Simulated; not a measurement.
# Bi2Pt2O6, PBE: a self-consistent calculation at fixed positions

Program: an electronic-structure code (development build), plane waves with its own PAW datasets. The cell is a known structure type with other elements put in, then strained and with its atoms displaced. It was generated, and needn't be a real material.

## Input

Lengths are in Å, energies in eV and positions fractional. Keys for the starting density, mixing and convergence are left out.

```yaml
crystal:
  lattice:
    - [2.849952, 5.048842, 0.000212]
    - [-2.755011, 4.994028, -0.069067]
    - [-2.729232, 1.613449, 4.658693]
  atoms:
    - { symbol: Bi, position: [0.004441, 0.001961, 0.991282] }
    - { symbol: Bi, position: [0.506596, 0.01103, 0.485173] }
    - { symbol: Pt, position: [0.232594, 0.585553, 0.652407] }
    - { symbol: Pt, position: [0.751696, 0.542086, 0.193931] }
    - { symbol: O, position: [0.413368, 0.675544, 0.841072] }
    - { symbol: O, position: [0.921893, 0.556406, 0.867219] }
    - { symbol: O, position: [0.528415, 0.053989, 0.86894] }
    - { symbol: O, position: [0.425719, 0.654721, 0.359001] }
    - { symbol: O, position: [0.018621, 0.552027, 0.345037] }
    - { symbol: O, position: [0.885168, 0.078029, 0.377576] }
kpoints:
  mp_grid: { grid: [4, 5, 4], shift: [0.5, 0.0, 0.5] }
magnetization:
  spin_polarized: false
scf:
  occupations: { method: fermi_dirac }
  lower_state_search: "off"
hamiltonian:
  pseudopotentials: { kind: paw }
  xc: pbe
basis:
  ecutwfc: 420
```

## Result

- Free energy: -53233.2460 eV per cell, -5323.3246 eV per atom (its zero depends on the PAW datasets)
- Energy extrapolated to zero smearing: -53233.1849 eV per cell
- Valence electrons: 102
- k-points at the start of the run: 40
- Spin: not polarised

Electrons near each atom are the smooth valence density's integral over a sphere (radii in Å: Bi 1.40, Pt 1.40, O 0.95). The spheres may overlap, only waves up to 11 Å⁻¹ are summed, and the values aren't ionic charges.

| Atom | Electrons |
|---|---|
| Bi 1 | 12.56 |
| Bi 2 | 12.62 |
| Pt 3 | 17.35 |
| Pt 4 | 17.60 |
| O 5 | 5.69 |
| O 6 | 5.61 |
| O 7 | 5.60 |
| O 8 | 5.70 |
| O 9 | 5.76 |
| O 10 | 5.67 |

Long-wave Fourier components of the smooth valence density, as its integral over the cell times exp(-iG·r), in electrons:

| h k l | d, Å | Re | Im |
|---|---|---|---|
| 1 1 0 | 4.751 | 1.71 | 0.07 |
| 0 0 1 | 4.703 | -3.35 | -1.98 |
| 1 0 0 | 4.679 | 1.11 | 1.40 |
| 0 1 1 | 4.549 | -1.05 | 2.00 |
| 1 1 1 | 4.063 | -12.5 | -10.7 |
| 0 1 0 | 4.052 | -9.64 | 17.5 |
| 1 0 -1 | 4.015 | -9.42 | 16.4 |
| 1 1 -1 | 2.906 | 20.5 | -12.5 |
| 2 1 0 | 2.898 | 24.8 | -7.08 |
| 1 0 1 | 2.890 | 27.8 | 4.88 |
| 1 2 1 | 2.849 | 25.9 | -6.12 |
| 0 1 2 | 2.816 | 28.2 | 5.38 |
| 1 -1 -1 | 2.801 | 26.0 | -3.48 |
| 0 1 -1 | 2.470 | 3.80 | -3.37 |

This state isn't known to be the ground state.
